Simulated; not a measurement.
# AuTmSn, PBE +U: a self-consistent calculation at fixed positions

Program: an electronic-structure code (development build), plane waves with its own PAW datasets. The cell is strained, with displaced atoms. It was generated, and needn't be a real material.

## Input

Lengths are in Å, energies in eV and positions fractional. Keys for the starting density, mixing and convergence are left out.

```yaml
crystal:
  lattice:
    - [-0.001368, 3.217969, 3.204353]
    - [3.215898, -0.005737, 3.208722]
    - [3.209552, 3.215992, 0.00061]
  atoms:
    - { symbol: Au, position: [0.249182, 0.233723, 0.228188], spin: 0.0 }
    - { symbol: Tm, position: [0.484313, 0.536483, 0.397495], spin: 2.0 }
    - { symbol: Sn, position: [0.981777, 0.040838, 0.963513], spin: 0.0 }
kpoints:
  mp_grid: { grid: [5, 5, 5], shift: [0.0, 0.0, 0.0] }
magnetization:
  spin_polarized: true
scf:
  occupations: { method: tetrahedron }
hamiltonian:
  pseudopotentials: { kind: paw }
  xc: pbe
  hubbard:
    projectors: all-electron-ortho-atomic
    sites: [{ species: Tm, l: f, u: 5.82, j: 0.96 }]
basis:
  ecutwfc: 420
```

## Result

- Free energy: -32085.8422 eV per cell, -10695.2807 eV per atom (its zero depends on the PAW datasets)
- Valence electrons: 56
- k-points at the start of the run: 63
- Spin: collinear
- Total spin moment of the cell: about 1.9 μB

Electrons near each atom are the smooth valence density's integral over a sphere (radii in Å: Au 1.40, Tm 1.40, Sn 1.40). The spheres may overlap, only waves up to 11 Å⁻¹ are summed, and the values aren't ionic charges. The spin moments are the program's own, from other spheres that don't overlap.

| Atom | Electrons | Spin moment, μB |
|---|---|---|
| Au 1 | 18.24 | 0.00 |
| Tm 2 | 20.94 | 1.89 |
| Sn 3 | 12.48 | 0.00 |

Eigenvalues of the Hubbard occupation matrices (spin up; spin down):

- Tm 2 4f: 1.00 1.00 1.00 1.00 1.00 1.00 1.00; 0.01 0.14 1.00 1.00 1.00 1.00 1.00

Long-wave Fourier components of the smooth valence density, as its integral over the cell times exp(-iG·r), in electrons:

| h k l | d, Å | Re | Im |
|---|---|---|---|
| 0 1 0 | 3.717 | -6.26 | -12.1 |
| 1 0 0 | 3.710 | -7.73 | -14.4 |
| 1 1 1 | 3.708 | -8.88 | 5.59 |
| 0 0 1 | 3.707 | -2.73 | -21.9 |
| 1 0 1 | 3.220 | 7.83 | 12.1 |
| 0 1 1 | 3.213 | 11.5 | 3.37 |
| 1 1 0 | 3.206 | 12.3 | -4.66 |
| 1 -1 0 | 2.277 | 26.3 | 5.51 |
| 0 1 -1 | 2.273 | 22.2 | -13.0 |
| 1 1 2 | 2.272 | 18.8 | 16.8 |
| 1 2 1 | 2.271 | 26.2 | 5.45 |
| 2 1 1 | 2.271 | 24.7 | 10.7 |
| 1 0 -1 | 2.268 | 25.5 | -8.49 |
| 1 -1 1 | 1.943 | -1.98 | -12.9 |

A later search on this cell and these settings reached a lower state, so the state above isn't the ground state. An open f shell has many self-consistent states, and a run often ends in a higher one.
